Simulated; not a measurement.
# K4Br4, r2SCAN with spin-orbit coupling: a self-consistent calculation at fixed positions

Program: an electronic-structure code (development build), plane waves with its own PAW datasets. The cell is strained, with displaced atoms. It was generated, and needn't be a real material.

## Input

Lengths are in Å, energies in eV and positions fractional. Keys for the starting density, mixing and convergence are left out.

```yaml
crystal:
  lattice:
    - [7.940334, -0.130234, -0.072939]
    - [-0.075627, 4.515705, -0.049889]
    - [-0.0752, -0.088574, 8.277232]
  atoms:
    - { symbol: K, position: [0.084807, 0.748242, 0.969923] }
    - { symbol: K, position: [0.590697, 0.254212, 0.995055] }
    - { symbol: K, position: [0.909601, 0.246321, 0.477736] }
    - { symbol: K, position: [0.415179, 0.745186, 0.49069] }
    - { symbol: Br, position: [0.263858, 0.254015, 0.735769] }
    - { symbol: Br, position: [0.760926, 0.741818, 0.734693] }
    - { symbol: Br, position: [0.754829, 0.767594, 0.234282] }
    - { symbol: Br, position: [0.253181, 0.247789, 0.239561] }
kpoints:
  mp_grid: { grid: [3, 4, 2], shift: [0.0, 0.0, 0.0] }
magnetization:
  noncollinear: true
  spin_orbit: true
scf:
  occupations: { method: fermi_dirac }
hamiltonian:
  pseudopotentials: { kind: paw_fr }
  xc: r2scan
basis:
  ecutwfc: 500
```

## Result

- Free energy: -17341.1562 eV per cell, -2167.6445 eV per atom (its zero depends on the PAW datasets)
- Energy extrapolated to zero smearing: -17341.1562 eV per cell
- Valence electrons: 64
- k-points at the start of the run: 14
- Spin: spinor wavefunctions, with every site's spin moment under 0.01 μB

Electrons near each atom are the smooth valence density's integral over a sphere (radii in Å: K 1.40, Br 1.40). The spheres may overlap, only waves up to 11 Å⁻¹ are summed, and the values aren't ionic charges.

| Atom | Electrons |
|---|---|
| K 1 | 7.82 |
| K 2 | 7.82 |
| K 3 | 7.82 |
| K 4 | 7.82 |
| Br 5 | 6.12 |
| Br 6 | 6.12 |
| Br 7 | 6.13 |
| Br 8 | 6.12 |

Long-wave Fourier components of the smooth valence density, as its integral over the cell times exp(-iG·r), in electrons:

| h k l | d, Å | Re | Im |
|---|---|---|---|
| 0 0 1 | 8.275 | -0.19 | 0.15 |
| 1 0 0 | 7.936 | -0.04 | 0.48 |
| 1 0 -1 | 5.782 | -0.64 | -0.08 |
| 1 0 1 | 5.675 | 1.09 | 0.59 |
| 0 1 0 | 4.513 | -0.06 | -0.03 |
| 0 0 2 | 4.137 | 6.47 | 2.02 |
| 0 1 -1 | 4.000 | 1.40 | 0.87 |
| 1 -1 0 | 3.981 | 4.94 | -0.47 |
| 2 0 0 | 3.968 | -6.25 | 1.80 |
| 0 1 1 | 3.926 | -1.59 | -0.94 |
| 1 1 0 | 3.868 | -3.86 | 1.29 |
| 1 0 -2 | 3.697 | -1.18 | -1.84 |
| 1 0 2 | 3.641 | 0.23 | 2.84 |
| 2 0 -1 | 3.604 | -1.32 | -21.0 |

This state isn't known to be the ground state.
